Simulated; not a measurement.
# Ba2WO6Ru, PBE: a self-consistent calculation at fixed positions

Program: an electronic-structure code (development build), plane waves with its own PAW datasets. The cell is a known structure type with other elements put in, at an estimated volume. It was generated, and needn't be a real material.

## Input

Lengths are in Å, energies in eV and positions fractional. Keys for the starting density, mixing and convergence are left out.

```yaml
crystal:
  lattice:
    - [0.0, 4.152317, 4.152317]
    - [4.152317, 0.0, 4.152317]
    - [4.152317, 4.152317, 0.0]
  atoms:
    - { symbol: Ba, position: [0.25, 0.25, 0.25] }
    - { symbol: Ba, position: [0.75, 0.75, 0.75] }
    - { symbol: W, position: [0.0, 0.0, 0.0] }
    - { symbol: O, position: [0.7682, 0.2318, 0.2318] }
    - { symbol: O, position: [0.2318, 0.7682, 0.2318] }
    - { symbol: O, position: [0.2318, 0.7682, 0.7682] }
    - { symbol: O, position: [0.7682, 0.2318, 0.7682] }
    - { symbol: O, position: [0.2318, 0.2318, 0.7682] }
    - { symbol: O, position: [0.7682, 0.7682, 0.2318] }
    - { symbol: Ru, position: [0.5, 0.5, 0.5] }
kpoints:
  mp_grid: { grid: [4, 4, 4], shift: [0.0, 0.0, 0.0] }
magnetization:
  spin_polarized: false
scf:
  occupations: { method: fermi_dirac }
  lower_state_search: "off"
hamiltonian:
  pseudopotentials: { kind: paw }
  xc: pbe
basis:
  ecutwfc: 420
```

## Result

- Free energy: -31574.1872 eV per cell, -3157.4187 eV per atom (its zero depends on the PAW datasets)
- Energy extrapolated to zero smearing: -31574.1781 eV per cell
- Valence electrons: 86
- k-points at the start of the run: 8
- Spin: not polarised

Electrons near each atom are the smooth valence density's integral over a sphere (radii in Å: Ba 1.40, W 1.40, O 0.95, Ru 1.40). The spheres may overlap, only waves up to 11 Å⁻¹ are summed, and the values aren't ionic charges.

| Atom | Electrons |
|---|---|
| Ba 1 | 7.36 |
| Ba 2 | 7.36 |
| W 3 | 13.50 |
| O 4 | 5.71 |
| O 5 | 5.71 |
| O 6 | 5.71 |
| O 7 | 5.71 |
| O 8 | 5.71 |
| O 9 | 5.71 |
| Ru 10 | 14.85 |

Long-wave Fourier components of the smooth valence density, as its integral over the cell times exp(-iG·r), in electrons:

| h k l | d, Å | Re | Im |
|---|---|---|---|
| 0 0 1 | 4.795 | 1.23 | 0.00 |
| 0 1 0 | 4.795 | 1.23 | 0.00 |
| 1 0 0 | 4.795 | 1.23 | 0.00 |
| 1 1 1 | 4.795 | 1.23 | 0.00 |
| 0 1 1 | 4.152 | 21.3 | 0.00 |
| 1 0 1 | 4.152 | 21.3 | 0.00 |
| 1 1 0 | 4.152 | 21.3 | 0.00 |
| 0 1 -1 | 2.936 | 14.5 | 0.00 |
| 1 0 -1 | 2.936 | 14.5 | 0.00 |
| 1 1 2 | 2.936 | 14.5 | 0.00 |
| 1 2 1 | 2.936 | 14.5 | 0.00 |
| 1 -1 0 | 2.936 | 14.5 | 0.00 |
| 2 1 1 | 2.936 | 14.5 | 0.00 |
| 1 2 2 | 2.504 | -3.16 | 0.00 |

This state isn't known to be the ground state.
